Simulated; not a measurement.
# TiO3Ba, HSE06: a self-consistent calculation at fixed positions

Program: an electronic-structure code (development build), plane waves with its own PAW datasets. The cell matches entry 1525437 of the Crystallography Open Database, at 1.031 times its volume per atom.

## Input

Lengths are in Å, energies in eV and positions fractional. Keys for the starting density, mixing and convergence are left out.

```yaml
crystal:
  lattice:
    - [4.03176272, 0.0, 0.0]
    - [0.0, 4.03176272, 0.0]
    - [0.0, 0.0, 4.06560064]
  atoms:
    - { symbol: Ti, position: [0.5, 0.5, 0.51], spin: 1.0 }
    - { symbol: O, position: [0.5, 0.0, 0.479] }
    - { symbol: O, position: [0.0, 0.5, 0.479] }
    - { symbol: O, position: [0.5, 0.5, 0.978] }
    - { symbol: Ba, position: [0.0, 0.0, 0.0] }
kpoints:
  mp_grid: { grid: [3, 3, 3], shift: [0, 0, 0] }
magnetization:
  spin_polarized: true
scf:
  occupations: { method: fermi_dirac, width: 0.1116 }
hamiltonian:
  pseudopotentials: { kind: paw }
  xc: hse06
basis:
  ecutwfc: 420
```

## Result

The hybrid ran on the mesh above. Its free energy and density were then corrected to a 5×5×5 mesh, by adding the change that a PBE run showed between the two meshes.

- Free energy: -10163.4133 eV per cell, -2032.6827 eV per atom (its zero depends on the PAW datasets)
- Valence electrons: 40
- k-points at the start of the run: 6
- Spin: collinear, with every site's spin moment under 0.01 μB

Electrons near each atom are the smooth valence density's integral over a sphere (radii in Å: Ti 1.40, O 0.95, Ba 1.40). The spheres may overlap, only waves up to 11 Å⁻¹ are summed, and the values aren't ionic charges.

| Atom | Electrons |
|---|---|
| Ti 1 | 11.49 |
| O 2 | 5.73 |
| O 3 | 5.73 |
| O 4 | 5.73 |
| Ba 5 | 7.41 |

Long-wave Fourier components of the smooth valence density, as its integral over the cell times exp(-iG·r), in electrons:

| h k l | d, Å | Re | Im |
|---|---|---|---|
| 0 0 1 | 4.066 | -8.45 | -0.09 |
| 0 1 0 | 4.032 | -8.48 | 0.00 |
| 1 0 0 | 4.032 | -8.48 | 0.00 |
| 0 1 1 | 2.863 | 5.56 | -1.06 |
| 0 1 -1 | 2.863 | 5.56 | 1.06 |
| 1 0 1 | 2.863 | 5.56 | -1.06 |
| 1 0 -1 | 2.863 | 5.56 | 1.06 |
| 1 1 0 | 2.851 | 5.47 | 0.00 |
| 1 -1 0 | 2.851 | 5.47 | 0.00 |
| 1 1 1 | 2.334 | 7.18 | 1.86 |
| 1 1 -1 | 2.334 | 7.18 | -1.86 |
| 1 -1 1 | 2.334 | 7.18 | 1.86 |
| 1 -1 -1 | 2.334 | 7.18 | -1.86 |
| 0 0 2 | 2.033 | 14.8 | 1.90 |

This state isn't known to be the ground state. A hybrid can settle in a wrong state on a partly filled d or f shell, so these values are doubtful.
